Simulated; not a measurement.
# Ca4C4O11, a composed functional: a self-consistent calculation at fixed positions

Program: an electronic-structure code (development build), plane waves with its own PAW datasets. The cell is a crystal's, with a point defect. It was generated, and needn't be a real material.

## Input

Lengths are in Å, energies in eV and positions fractional. Keys for the starting density, mixing and convergence are left out.

```yaml
crystal:
  lattice:
    - [4.895375, 3.011228, -5.80361]
    - [-2.520807, 4.491472, -0.075677]
    - [2.645627, 1.467877, 5.955505]
  atoms:
    - { symbol: Ca, position: [0.006403, 0.009338, 0.007812] }
    - { symbol: Ca, position: [0.49354, 0.496861, 0.48884] }
    - { symbol: Ca, position: [0.991002, 0.505171, 0.497608] }
    - { symbol: Ca, position: [0.497038, 0.996257, 0.996482] }
    - { symbol: C, position: [0.245937, 0.513869, 0.999945] }
    - { symbol: C, position: [0.743969, 0.993173, 0.488779] }
    - { symbol: C, position: [0.256966, 0.004848, 0.500587] }
    - { symbol: C, position: [0.754693, 0.520254, 0.012553] }
    - { symbol: O, position: [0.372441, 0.372742, 0.128351] }
    - { symbol: O, position: [0.873316, 0.866865, 0.626591] }
    - { symbol: O, position: [0.255096, 0.762241, 0.008677] }
    - { symbol: O, position: [0.753919, 0.237495, 0.503637] }
    - { symbol: O, position: [0.139367, 0.384881, 0.877589] }
    - { symbol: O, position: [0.11945, 0.124036, 0.34817] }
    - { symbol: O, position: [0.625453, 0.626435, 0.881231] }
    - { symbol: O, position: [0.249922, 0.742087, 0.497064] }
    - { symbol: O, position: [0.757385, 0.266673, 0.015292] }
    - { symbol: O, position: [0.378673, 0.135715, 0.622734] }
    - { symbol: O, position: [0.879986, 0.629147, 0.139133] }
kpoints:
  mp_grid: { grid: [3, 4, 3], shift: [0.5, 0.5, 0.0] }
magnetization:
  spin_polarized: false
scf:
  occupations: { method: fermi_dirac }
  lower_state_search: "off"
hamiltonian:
  pseudopotentials: { kind: paw }
  xc: { exchange: r2scan, correlation: pbe }
total_charge: 2
basis:
  ecutwfc: 500
```

## Result

- Free energy: -14569.1532 eV per cell, -766.7975 eV per atom (its zero depends on the PAW datasets)
- Energy extrapolated to zero smearing: -14568.9737 eV per cell
- Valence electrons: 120
- k-points at the start of the run: 18
- Spin: not polarised

Electrons near each atom are the smooth valence density's integral over a sphere (radii in Å: Ca 1.40, C 1.06, O 0.95). The spheres may overlap, only waves up to 11 Å⁻¹ are summed, and the values aren't ionic charges.

| Atom | Electrons |
|---|---|
| Ca 1 | 8.37 |
| Ca 2 | 8.31 |
| Ca 3 | 8.33 |
| Ca 4 | 8.29 |
| C 5 | 6.18 |
| C 6 | 4.91 |
| C 7 | 5.34 |
| C 8 | 6.14 |
| O 9 | 5.93 |
| O 10 | 5.85 |
| O 11 | 5.98 |
| O 12 | 5.93 |
| O 13 | 6.08 |
| O 14 | 5.82 |
| O 15 | 6.01 |
| O 16 | 5.86 |
| O 17 | 5.92 |
| O 18 | 5.96 |
| O 19 | 6.01 |

Long-wave Fourier components of the smooth valence density, as its integral over the cell times exp(-iG·r), in electrons:

| h k l | d, Å | Re | Im |
|---|---|---|---|
| 1 0 0 | 7.747 | 4.11 | -4.86 |
| 0 0 1 | 6.340 | 4.58 | 0.45 |
| 1 0 -1 | 5.900 | 0.24 | 5.32 |
| 0 1 0 | 5.147 | -4.35 | -3.11 |
| 1 1 0 | 4.359 | 4.28 | 0.20 |
| 1 0 1 | 4.289 | -4.59 | -2.89 |
| 1 -1 0 | 4.218 | 0.38 | -5.27 |
| 0 1 -1 | 4.003 | 2.53 | 0.01 |
| 0 1 1 | 3.990 | -3.49 | 4.84 |
| 1 1 -1 | 3.938 | -1.82 | 1.54 |
| 2 0 -1 | 3.896 | -4.14 | -5.25 |
| 2 0 0 | 3.873 | -4.05 | 7.24 |
| 1 -1 -1 | 3.822 | 4.40 | 3.99 |
| 1 1 1 | 3.324 | -4.07 | -8.07 |

This state isn't known to be the ground state.
